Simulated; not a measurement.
# H8Ca4, revPBE: a self-consistent calculation at fixed positions

Program: an electronic-structure code (development build), plane waves with its own PAW datasets. The cell matches entry 1527087 of the Crystallography Open Database, at 0.964 times its volume per atom.

## Input

Lengths are in Å, energies in eV and positions fractional. Keys for the starting density, mixing and convergence are left out.

```yaml
crystal:
  lattice:
    - [5.85342356, 0.0, 0.0]
    - [0.0, 3.53774004, 0.0]
    - [0.0, 0.0, 6.69414313]
  atoms:
    - { symbol: H, position: [0.3573, 0.25, 0.4269] }
    - { symbol: H, position: [0.1427, 0.75, 0.9269] }
    - { symbol: H, position: [0.8573, 0.25, 0.0731] }
    - { symbol: H, position: [0.6427, 0.75, 0.5731] }
    - { symbol: Ca, position: [0.2378, 0.25, 0.1071] }
    - { symbol: Ca, position: [0.2622, 0.75, 0.6071] }
    - { symbol: Ca, position: [0.7378, 0.25, 0.3929] }
    - { symbol: Ca, position: [0.7622, 0.75, 0.8929] }
    - { symbol: H, position: [0.9737, 0.25, 0.6766] }
    - { symbol: H, position: [0.5263, 0.75, 0.1766] }
    - { symbol: H, position: [0.4737, 0.25, 0.8234] }
    - { symbol: H, position: [0.0263, 0.75, 0.3234] }
kpoints:
  mp_grid: { grid: [3, 5, 3], shift: [0.0, 0.0, 0.5] }
magnetization:
  spin_polarized: false
scf:
  occupations: { method: gaussian, width: 0.1125 }
  lower_state_search: "off"
hamiltonian:
  pseudopotentials: { kind: paw }
  xc: revpbe
basis:
  ecutwfc: 420
```

## Result

- Free energy: -7413.7488 eV per cell, -617.8124 eV per atom (its zero depends on the PAW datasets)
- Energy extrapolated to zero smearing: -7413.7488 eV per cell
- Valence electrons: 48
- k-points at the start of the run: 12
- Spin: not polarised

Electrons near each atom are the smooth valence density's integral over a sphere (radii in Å: H 0.66, Ca 1.40). The spheres may overlap, only waves up to 11 Å⁻¹ are summed, and the values aren't ionic charges.

| Atom | Electrons |
|---|---|
| H 1 | 0.70 |
| H 2 | 0.70 |
| H 3 | 0.70 |
| H 4 | 0.70 |
| Ca 5 | 8.49 |
| Ca 6 | 8.49 |
| Ca 7 | 8.49 |
| Ca 8 | 8.49 |
| H 9 | 0.64 |
| H 10 | 0.64 |
| H 11 | 0.64 |
| H 12 | 0.64 |

Long-wave Fourier components of the smooth valence density, as its integral over the cell times exp(-iG·r), in electrons:

| h k l | d, Å | Re | Im |
|---|---|---|---|
| 1 0 1 | 4.406 | 2.27 | 0.00 |
| 1 0 -1 | 4.406 | 2.27 | 0.00 |
| 0 0 2 | 3.347 | 5.64 | 0.00 |
| 0 1 1 | 3.128 | -13.1 | 0.00 |
| 0 1 -1 | 3.128 | 13.1 | 0.00 |
| 2 0 0 | 2.927 | -19.6 | 0.00 |
| 1 0 2 | 2.906 | -18.9 | 0.00 |
| 1 0 -2 | 2.906 | 18.9 | 0.00 |
| 1 1 1 | 2.759 | -14.4 | 0.00 |
| 1 1 -1 | 2.759 | -14.4 | 0.00 |
| 1 -1 1 | 2.759 | 14.4 | 0.00 |
| 1 -1 -1 | 2.759 | 14.4 | 0.00 |
| 2 0 1 | 2.682 | -1.45 | 0.00 |
| 2 0 -1 | 2.682 | 1.45 | 0.00 |

This state isn't known to be the ground state.
